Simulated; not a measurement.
# LuB2Ru2, PBE: a self-consistent calculation at fixed positions

Program: an electronic-structure code (development build), plane waves with its own PAW datasets. The cell is a known structure type with other elements put in, then strained and with its atoms displaced. It was generated, and needn't be a real material.

## Input

Lengths are in Å, energies in eV and positions fractional. Keys for the starting density, mixing and convergence are left out.

```yaml
crystal:
  lattice:
    - [0.012182, 3.870977, 0.043751]
    - [3.995083, 0.012182, -0.013076]
    - [2.018519, 1.891769, -4.412133]
  atoms:
    - { symbol: Lu, position: [0.018879, 0.027562, 0.995072] }
    - { symbol: B, position: [0.351539, 0.385402, 0.270397] }
    - { symbol: B, position: [0.632569, 0.635254, 0.752304] }
    - { symbol: Ru, position: [0.779792, 0.259088, 0.48096] }
    - { symbol: Ru, position: [0.261117, 0.722779, 0.478452] }
kpoints:
  mp_grid: { grid: [5, 5, 4], shift: [0.5, 0.5, 0.5] }
magnetization:
  spin_polarized: false
scf:
  occupations: { method: fermi_dirac }
  lower_state_search: "off"
hamiltonian:
  pseudopotentials: { kind: paw }
  xc: pbe
basis:
  ecutwfc: 420
```

## Result

- Free energy: -26803.0500 eV per cell, -5360.6100 eV per atom (its zero depends on the PAW datasets)
- Energy extrapolated to zero smearing: -26802.9962 eV per cell
- Valence electrons: 63
- k-points at the start of the run: 50
- Spin: not polarised

Electrons near each atom are the smooth valence density's integral over a sphere (radii in Å: Lu 1.40, B 1.15, Ru 1.40). The spheres may overlap, only waves up to 11 Å⁻¹ are summed, and the values aren't ionic charges.

| Atom | Electrons |
|---|---|
| Lu 1 | 22.94 |
| B 2 | 3.07 |
| B 3 | 2.67 |
| Ru 4 | 15.51 |
| Ru 5 | 15.54 |

Long-wave Fourier components of the smooth valence density, as its integral over the cell times exp(-iG·r), in electrons:

| h k l | d, Å | Re | Im |
|---|---|---|---|
| 0 0 1 | 4.427 | -4.66 | -2.56 |
| 0 1 1 | 3.651 | 19.2 | -1.87 |
| 0 1 0 | 3.632 | 13.6 | -3.28 |
| 1 0 0 | 3.576 | 17.8 | -2.53 |
| 1 0 1 | 3.517 | 14.6 | -1.58 |
| 1 1 1 | 2.788 | 0.57 | -5.49 |
| 1 -1 0 | 2.771 | 1.12 | 4.55 |
| 0 1 2 | 2.381 | 14.0 | -2.48 |
| 1 0 -1 | 2.373 | 15.1 | -1.83 |
| 1 1 0 | 2.372 | 28.4 | -5.20 |
| 1 -1 -1 | 2.371 | 28.4 | -4.27 |
| 0 1 -1 | 2.366 | 17.1 | -3.08 |
| 1 1 2 | 2.347 | 28.2 | -0.69 |
| 1 -1 1 | 2.327 | 28.8 | 0.32 |

This state isn't known to be the ground state.
